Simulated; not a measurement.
# TmAu2Si2, PBE: a self-consistent calculation at fixed positions

Program: an electronic-structure code (development build), plane waves with its own PAW datasets. The cell is a known structure type with other elements put in, then strained and with its atoms displaced. It was generated, and needn't be a real material.

## Input

Lengths are in Å, energies in eV and positions fractional. Keys for the starting density, mixing and convergence are left out.

```yaml
crystal:
  lattice:
    - [0.120854, 4.126317, -0.0619]
    - [4.254361, 0.120854, 0.129481]
    - [2.031492, 2.198219, -4.947808]
  atoms:
    - { symbol: Tm, position: [0.996382, 0.996455, 0.007272] }
    - { symbol: Au, position: [0.746329, 0.257581, 0.492347] }
    - { symbol: Au, position: [0.258938, 0.741171, 0.496588] }
    - { symbol: Si, position: [0.3756, 0.373911, 0.243599] }
    - { symbol: Si, position: [0.619322, 0.621592, 0.749778] }
kpoints:
  mp_grid: { grid: [5, 5, 4], shift: [0.0, 0.0, 0.0] }
magnetization:
  spin_polarized: false
scf:
  occupations: { method: fermi_dirac }
  lower_state_search: "off"
hamiltonian:
  pseudopotentials: { kind: paw }
  xc: pbe
basis:
  ecutwfc: 420
```

## Result

- Free energy: -40483.6360 eV per cell, -8096.7272 eV per atom (its zero depends on the PAW datasets)
- Energy extrapolated to zero smearing: -40483.4370 eV per cell
- Valence electrons: 69
- k-points at the start of the run: 51
- Spin: not polarised

Electrons near each atom are the smooth valence density's integral over a sphere (radii in Å: Tm 1.40, Au 1.40, Si 1.40). The spheres may overlap, only waves up to 11 Å⁻¹ are summed, and the values aren't ionic charges.

| Atom | Electrons |
|---|---|
| Tm 1 | 20.87 |
| Au 2 | 18.25 |
| Au 3 | 18.25 |
| Si 4 | 3.84 |
| Si 5 | 3.79 |

Long-wave Fourier components of the smooth valence density, as its integral over the cell times exp(-iG·r), in electrons:

| h k l | d, Å | Re | Im |
|---|---|---|---|
| 0 0 1 | 4.973 | -11.8 | -1.99 |
| 0 1 0 | 3.994 | 13.8 | 0.36 |
| 1 0 1 | 3.851 | 16.7 | -0.48 |
| 0 1 1 | 3.817 | 16.2 | -0.47 |
| 1 0 0 | 3.763 | 14.0 | 0.38 |
| 1 1 1 | 3.047 | -5.55 | -0.42 |
| 1 -1 0 | 2.872 | -5.22 | 0.48 |
| 0 1 -1 | 2.696 | 17.1 | 0.96 |
| 1 0 2 | 2.625 | 14.0 | -1.02 |
| 1 1 0 | 2.623 | 35.0 | 0.39 |
| 1 1 2 | 2.574 | 34.3 | 0.47 |
| 1 -1 1 | 2.561 | 34.0 | -0.37 |
| 1 0 -1 | 2.542 | 15.4 | 0.94 |
| 0 1 2 | 2.536 | 14.3 | -0.97 |

This state isn't known to be the ground state.
